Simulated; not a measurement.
# RbF3V, a composed functional: a self-consistent calculation at fixed positions

Program: an electronic-structure code (development build), plane waves with its own PAW datasets. The cell is disordered. It was generated, and needn't be a real material.

## Input

Lengths are in Å, energies in eV and positions fractional. Keys for the starting density, mixing and convergence are left out.

```yaml
crystal:
  lattice:
    - [4.036124, -0.665705, 0.336383]
    - [0.114301, 4.418266, 0.261794]
    - [0.126086, -0.571618, 4.165666]
  atoms:
    - { symbol: Rb, position: [0.98908, 0.873598, 0.974135] }
    - { symbol: F, position: [0.132474, 0.371588, 0.701176] }
    - { symbol: F, position: [0.46369, 0.543194, 0.814021] }
    - { symbol: F, position: [0.016376, 0.349897, 0.36183] }
    - { symbol: V, position: [0.522157, 0.341456, 0.311013] }
kpoints:
  mp_grid: { grid: [5, 4, 4], shift: [0.0, 0.5, 0.0] }
magnetization:
  spin_polarized: false
scf:
  occupations: { method: fermi_dirac, width: 0.0511 }
  lower_state_search: "off"
hamiltonian:
  pseudopotentials: { kind: paw }
  xc:
    exchange: { pbe: { weight: 1.0, kappa: 0.681, mu: 0.2518 } }
    correlation: pbe
basis:
  ecutwfc: 420
```

## Result

- Free energy: -8625.6436 eV per cell, -1725.1287 eV per atom (its zero depends on the PAW datasets)
- Energy extrapolated to zero smearing: -8625.5979 eV per cell
- Valence electrons: 43
- k-points at the start of the run: 40
- Spin: not polarised

Electrons near each atom are the smooth valence density's integral over a sphere (radii in Å: Rb 1.40, F 0.96, V 1.40). The spheres may overlap, only waves up to 11 Å⁻¹ are summed, and the values aren't ionic charges.

| Atom | Electrons |
|---|---|
| Rb 1 | 7.60 |
| F 2 | 6.90 |
| F 3 | 6.77 |
| F 4 | 6.81 |
| V 5 | 11.96 |

Long-wave Fourier components of the smooth valence density, as its integral over the cell times exp(-iG·r), in electrons:

| h k l | d, Å | Re | Im |
|---|---|---|---|
| 0 1 0 | 4.381 | -15.3 | -12.0 |
| 0 0 1 | 4.162 | -1.36 | -1.50 |
| 1 0 0 | 4.037 | 0.11 | -4.73 |
| 1 -1 0 | 3.169 | 9.47 | 2.35 |
| 0 1 -1 | 3.112 | 14.0 | 11.8 |
| 1 0 1 | 3.096 | 6.44 | 3.97 |
| 0 1 1 | 2.931 | -2.26 | 8.58 |
| 1 1 0 | 2.802 | 4.11 | 4.64 |
| 1 0 -1 | 2.733 | -4.99 | -1.75 |
| 1 -1 1 | 2.712 | -5.12 | 0.79 |
| 1 1 1 | 2.378 | 7.38 | 0.57 |
| 1 -1 -1 | 2.366 | 13.0 | -6.08 |
| 1 1 -1 | 2.275 | 3.19 | 3.69 |
| 0 2 0 | 2.191 | -0.40 | 14.2 |

This state isn't known to be the ground state.
